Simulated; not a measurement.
# ErBi, r2SCAN: a self-consistent calculation at fixed positions

Program: an electronic-structure code (development build), plane waves with its own PAW datasets. The cell is a known structure type with other elements put in, at an estimated volume. It was generated, and needn't be a real material.

## Input

Lengths are in Å, energies in eV and positions fractional. Keys for the starting density, mixing and convergence are left out.

```yaml
crystal:
  lattice:
    - [3.751648, 0.0, 0.0]
    - [0.0, 3.751648, 0.0]
    - [0.0, 0.0, 3.751648]
  atoms:
    - { symbol: Er, position: [0.0, 0.0, 0.0] }
    - { symbol: Bi, position: [0.5, 0.5, 0.5] }
kpoints:
  mp_grid: { grid: [5, 5, 5], shift: [0.5, 0.5, 0.5] }
magnetization:
  spin_polarized: false
scf:
  occupations: { method: fermi_dirac, width: 0.0229 }
  lower_state_search: standard
hamiltonian:
  pseudopotentials: { kind: paw }
  xc: r2scan
basis:
  ecutwfc: 500
```

## Result

- Free energy: -24509.0422 eV per cell, -12254.5211 eV per atom (its zero depends on the PAW datasets)
- Energy extrapolated to zero smearing: -24509.0186 eV per cell
- Valence electrons: 37
- k-points at the start of the run: 63 (the crystal's symmetry wasn't imposed)
- Spin: not polarised

Electrons near each atom are the smooth valence density's integral over a sphere (radii in Å: Er 1.40, Bi 1.40). The spheres may overlap, only waves up to 11 Å⁻¹ are summed, and the values aren't ionic charges.

| Atom | Electrons |
|---|---|
| Er 1 | 20.02 |
| Bi 2 | 13.08 |

Long-wave Fourier components of the smooth valence density, as its integral over the cell times exp(-iG·r), in electrons:

| h k l | d, Å | Re | Im |
|---|---|---|---|
| 0 0 1 | 3.752 | 6.65 | 0.00 |
| 0 1 0 | 3.752 | 6.65 | 0.00 |
| 1 0 0 | 3.752 | 6.65 | 0.00 |
| 0 1 1 | 2.653 | 20.2 | 0.00 |
| 0 1 -1 | 2.653 | 20.2 | 0.00 |
| 1 0 1 | 2.653 | 20.2 | 0.00 |
| 1 0 -1 | 2.653 | 20.2 | 0.00 |
| 1 1 0 | 2.653 | 20.2 | 0.00 |
| 1 -1 0 | 2.653 | 20.2 | 0.00 |
| 1 1 1 | 2.166 | 6.34 | 0.00 |
| 1 1 -1 | 2.166 | 6.33 | 0.00 |
| 1 -1 1 | 2.166 | 6.33 | 0.00 |
| 1 -1 -1 | 2.166 | 6.33 | 0.00 |
| 0 0 2 | 1.876 | 13.3 | 0.00 |

This state isn't known to be the ground state.
